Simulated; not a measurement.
# Sb3TlV2, LDA: a self-consistent calculation at fixed positions

Program: an electronic-structure code (development build), plane waves with its own PAW datasets. The cell is a crystal's, with a point defect. It was generated, and needn't be a real material.

## Input

Lengths are in Å, energies in eV and positions fractional. Keys for the starting density, mixing and convergence are left out.

```yaml
crystal:
  lattice:
    - [-3.595465, 3.424864, 2.815363]
    - [3.353843, -3.508378, 2.631526]
    - [3.441987, 3.3549, -2.912466]
  atoms:
    - { symbol: Sb, position: [0.708261, 0.245137, 0.824435] }
    - { symbol: Sb, position: [0.234333, 0.403193, 0.581172] }
    - { symbol: Tl, position: [0.299272, 0.768148, 0.113369] }
    - { symbol: Sb, position: [0.830946, 0.638472, 0.515247] }
    - { symbol: V, position: [0.256215, 0.300838, 0.951416], spin: 2.0 }
    - { symbol: V, position: [0.735153, 0.718476, 0.971129], spin: 2.0 }
kpoints:
  mp_grid: { grid: [4, 5, 4], shift: [0.5, 0.0, 0.0] }
magnetization:
  spin_polarized: true
scf:
  occupations: { method: fermi_dirac }
hamiltonian:
  pseudopotentials: { kind: paw }
  xc: lda
basis:
  ecutwfc: 420
```

## Result

- Free energy: -35870.7455 eV per cell, -5978.4576 eV per atom (its zero depends on the PAW datasets)
- Energy extrapolated to zero smearing: -35870.6692 eV per cell
- Valence electrons: 84
- k-points at the start of the run: 40
- Spin: collinear, with every site's spin moment under 0.01 μB

Electrons near each atom are the smooth valence density's integral over a sphere (radii in Å: Sb 1.40, Tl 1.40, V 1.40). The spheres may overlap, only waves up to 11 Å⁻¹ are summed, and the values aren't ionic charges.

| Atom | Electrons |
|---|---|
| Sb 1 | 13.35 |
| Sb 2 | 13.53 |
| Tl 3 | 11.66 |
| Sb 4 | 13.16 |
| V 5 | 12.71 |
| V 6 | 12.64 |

Long-wave Fourier components of the smooth valence density, as its integral over the cell times exp(-iG·r), in electrons:

| h k l | d, Å | Re | Im |
|---|---|---|---|
| 1 -1 0 | 4.905 | 9.80 | 0.34 |
| 0 0 1 | 4.679 | 11.4 | 16.1 |
| 1 0 -1 | 4.427 | -1.54 | -1.62 |
| 0 1 -1 | 4.305 | -8.44 | 6.55 |
| 1 0 0 | 4.171 | -0.59 | 0.60 |
| 0 1 0 | 4.068 | -19.9 | 0.40 |
| 1 -1 1 | 3.386 | -1.25 | 6.80 |
| 1 -1 -1 | 3.385 | 0.56 | -0.38 |
| 2 -1 -1 | 2.761 | -21.5 | -1.23 |
| 1 1 -1 | 2.715 | 13.2 | -0.78 |
| 1 0 -2 | 2.713 | 20.3 | -0.16 |
| 2 -1 0 | 2.695 | 24.0 | -6.07 |
| 0 1 -2 | 2.684 | -23.2 | 6.31 |
| 1 -2 1 | 2.673 | 20.2 | -4.77 |

This state isn't known to be the ground state.
